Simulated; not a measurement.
# PbTiO3, PBE with spin-orbit coupling: a self-consistent calculation at fixed positions

Program: an electronic-structure code (development build), plane waves with its own PAW datasets. The cell matches entry 2107527 of the Crystallography Open Database, at 0.968 times its volume per atom.

## Input

Lengths are in Å, energies in eV and positions fractional. Keys for the starting density, mixing and convergence are left out.

```yaml
crystal:
  lattice:
    - [3.90523531, 0.0, 0.0]
    - [0.0, 3.90523531, 0.0]
    - [0.0, 0.0, 3.98329252]
  atoms:
    - { symbol: Pb, position: [0.0, 0.0, 0.0] }
    - { symbol: Ti, position: [0.5, 0.5, 0.523], spin: 1, spin_axis: [0.0, 0.0, 1.0] }
    - { symbol: O, position: [0.5, 0.5, 0.066] }
    - { symbol: O, position: [0.5, 0.0, 0.567] }
    - { symbol: O, position: [0.0, 0.5, 0.567] }
kpoints:
  mp_grid: { grid: [5, 5, 5], shift: [0.0, 0.0, 0.0] }
magnetization:
  noncollinear: true
  spin_orbit: true
scf:
  occupations: { method: fermi_dirac }
hamiltonian:
  pseudopotentials: { kind: paw_fr }
  xc: pbe
basis:
  ecutwfc: 420
```

## Result

- Free energy: -16150.7924 eV per cell, -3230.1585 eV per atom (its zero depends on the PAW datasets)
- Energy extrapolated to zero smearing: -16150.7924 eV per cell
- Valence electrons: 44
- k-points at the start of the run: 20
- Spin: spinor wavefunctions, with every site's spin moment under 0.01 μB

Electrons near each atom are the smooth valence density's integral over a sphere (radii in Å: Pb 1.40, Ti 1.40, O 0.95). The spheres may overlap, only waves up to 11 Å⁻¹ are summed, and the values aren't ionic charges.

| Atom | Electrons |
|---|---|
| Pb 1 | 11.83 |
| Ti 2 | 12.07 |
| O 3 | 5.71 |
| O 4 | 5.71 |
| O 5 | 5.71 |

Long-wave Fourier components of the smooth valence density, as its integral over the cell times exp(-iG·r), in electrons:

| h k l | d, Å | Re | Im |
|---|---|---|---|
| 0 0 1 | 3.983 | -3.81 | 3.32 |
| 0 1 0 | 3.905 | -4.34 | 0.00 |
| 1 0 0 | 3.905 | -4.34 | 0.00 |
| 0 1 1 | 2.789 | 9.67 | 0.75 |
| 0 1 -1 | 2.789 | 9.67 | -0.75 |
| 1 0 1 | 2.789 | 9.67 | 0.75 |
| 1 0 -1 | 2.789 | 9.67 | -0.75 |
| 1 1 0 | 2.761 | 9.25 | 0.00 |
| 1 -1 0 | 2.761 | 9.25 | 0.00 |
| 1 1 1 | 2.269 | 9.52 | -3.58 |
| 1 1 -1 | 2.269 | 9.52 | 3.58 |
| 1 -1 1 | 2.269 | 9.52 | -3.58 |
| 1 -1 -1 | 2.269 | 9.52 | 3.58 |
| 0 0 2 | 1.992 | 14.8 | -8.13 |

This state isn't known to be the ground state.
